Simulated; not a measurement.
# Nd2Sb4Cu2, PBE: a self-consistent calculation at fixed positions

Program: an electronic-structure code (development build), plane waves with its own PAW datasets. The cell matches entry 1526714 of the Crystallography Open Database, at 1.038 times its volume per atom.

## Input

Lengths are in Å, energies in eV and positions fractional. Keys for the starting density, mixing and convergence are left out.

```yaml
crystal:
  lattice:
    - [4.343602, 0.0, 0.0]
    - [0.0, 4.343602, 0.0]
    - [0.0, 0.0, 10.194276]
  atoms:
    - { symbol: Nd, position: [0.25, 0.25, 0.2518] }
    - { symbol: Nd, position: [0.75, 0.75, 0.7482] }
    - { symbol: Sb, position: [0.25, 0.25, 0.6561] }
    - { symbol: Sb, position: [0.75, 0.75, 0.3439] }
    - { symbol: Sb, position: [0.75, 0.25, 0.5] }
    - { symbol: Sb, position: [0.25, 0.75, 0.5] }
    - { symbol: Cu, position: [0.75, 0.25, 0.0] }
    - { symbol: Cu, position: [0.25, 0.75, 0.0] }
kpoints:
  mp_grid: { grid: [4, 4, 2], shift: [0.0, 0.0, 0.5] }
magnetization:
  spin_polarized: false
scf:
  occupations: { method: fermi_dirac }
  lower_state_search: "off"
hamiltonian:
  pseudopotentials: { kind: paw }
  xc: pbe
basis:
  ecutwfc: 420
```

## Result

- Free energy: -53841.3419 eV per cell, -6730.1677 eV per atom (its zero depends on the PAW datasets)
- Energy extrapolated to zero smearing: -53840.7316 eV per cell
- Valence electrons: 126
- k-points at the start of the run: 6
- Spin: not polarised

Electrons near each atom are the smooth valence density's integral over a sphere (radii in Å: Nd 1.40, Sb 1.40, Cu 1.40). The spheres may overlap, only waves up to 11 Å⁻¹ are summed, and the values aren't ionic charges.

| Atom | Electrons |
|---|---|
| Nd 1 | 11.59 |
| Nd 2 | 11.59 |
| Sb 3 | 13.47 |
| Sb 4 | 13.47 |
| Sb 5 | 13.54 |
| Sb 6 | 13.54 |
| Cu 7 | 18.06 |
| Cu 8 | 18.06 |

Long-wave Fourier components of the smooth valence density, as its integral over the cell times exp(-iG·r), in electrons:

| h k l | d, Å | Re | Im |
|---|---|---|---|
| 0 0 1 | 10.194 | -7.36 | 0.00 |
| 0 0 2 | 5.097 | 28.6 | 0.00 |
| 0 1 1 | 3.996 | 0.51 | 0.00 |
| 0 1 -1 | 3.996 | -0.51 | 0.00 |
| 1 0 1 | 3.996 | 0.51 | 0.00 |
| 1 0 -1 | 3.996 | -0.51 | 0.00 |
| 0 0 3 | 3.398 | 31.1 | 0.00 |
| 0 1 2 | 3.306 | -17.1 | 0.00 |
| 0 1 -2 | 3.306 | 17.1 | 0.00 |
| 1 0 2 | 3.306 | -17.1 | 0.00 |
| 1 0 -2 | 3.306 | 17.1 | 0.00 |
| 1 1 0 | 3.071 | 15.9 | 0.00 |
| 1 -1 0 | 3.071 | -15.9 | 0.00 |
| 1 1 1 | 2.941 | 21.2 | 0.00 |

This state isn't known to be the ground state.
